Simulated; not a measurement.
# NaFHoSeO4In2, PBE: a self-consistent calculation at fixed positions

Program: an electronic-structure code (development build), plane waves with its own PAW datasets. The cell is a stack of two films. It was generated, and needn't be a real material.

## Input

Lengths are in Å, energies in eV and positions fractional. Keys for the starting density, mixing and convergence are left out.

```yaml
crystal:
  lattice:
    - [3.454269, 0.052633, -0.037949]
    - [-0.759164, 3.328265, 0.009609]
    - [-0.143025, 0.002924, 12.875649]
  atoms:
    - { symbol: Na, position: [0.124225, 0.11091, 0.119587] }
    - { symbol: F, position: [0.824336, 0.373846, 0.046237] }
    - { symbol: Ho, position: [0.638459, 0.486168, 0.531814] }
    - { symbol: Se, position: [0.58133, 0.475894, 0.90075] }
    - { symbol: O, position: [0.102085, 0.548739, 0.403611] }
    - { symbol: O, position: [0.640625, 0.046848, 0.391889] }
    - { symbol: O, position: [0.090332, 0.536987, 0.653122] }
    - { symbol: O, position: [0.616543, 0.941351, 0.642632] }
    - { symbol: In, position: [0.130608, 0.045126, 0.301024] }
    - { symbol: In, position: [0.119737, 0.020438, 0.739665] }
kpoints:
  mp_grid: { grid: [5, 5, 2], shift: [0.0, 0.5, 0.5] }
magnetization:
  spin_polarized: false
scf:
  occupations: { method: fermi_dirac }
  lower_state_search: "off"
hamiltonian:
  pseudopotentials: { kind: paw }
  xc: pbe
basis:
  ecutwfc: 420
```

## Result

- Free energy: -32543.0778 eV per cell, -3254.3078 eV per atom (its zero depends on the PAW datasets)
- Energy extrapolated to zero smearing: -32542.7372 eV per cell
- Valence electrons: 103
- k-points at the start of the run: 25
- Spin: not polarised

Electrons near each atom are the smooth valence density's integral over a sphere (radii in Å: Na 1.40, F 0.96, Ho 1.40, Se 1.40, O 0.95, In 1.40). The spheres may overlap, only waves up to 11 Å⁻¹ are summed, and the values aren't ionic charges.

| Atom | Electrons |
|---|---|
| Na 1 | 9.14 |
| F 2 | 6.74 |
| Ho 3 | 19.20 |
| Se 4 | 14.77 |
| O 5 | 5.63 |
| O 6 | 5.64 |
| O 7 | 5.76 |
| O 8 | 5.73 |
| In 9 | 11.80 |
| In 10 | 11.79 |

Long-wave Fourier components of the smooth valence density, as its integral over the cell times exp(-iG·r), in electrons:

| h k l | d, Å | Re | Im |
|---|---|---|---|
| 0 0 1 | 12.873 | -15.5 | 8.17 |
| 0 0 2 | 6.437 | 7.72 | -0.03 |
| 0 0 3 | 4.291 | 5.02 | 1.08 |
| 1 0 0 | 3.379 | 0.97 | 6.89 |
| 0 1 0 | 3.339 | -8.83 | -12.1 |
| 1 0 -1 | 3.285 | 11.3 | 7.08 |
| 1 0 1 | 3.251 | -2.95 | -14.6 |
| 0 1 1 | 3.233 | -4.21 | -20.2 |
| 0 1 -1 | 3.232 | 8.34 | 3.53 |
| 0 0 4 | 3.218 | -9.24 | -5.04 |
| 1 0 -2 | 3.018 | -17.9 | 33.7 |
| 1 0 2 | 2.966 | -18.5 | 15.4 |
| 0 1 2 | 2.965 | -33.4 | -7.19 |
| 0 1 -2 | 2.963 | -30.0 | 1.34 |

This state isn't known to be the ground state.
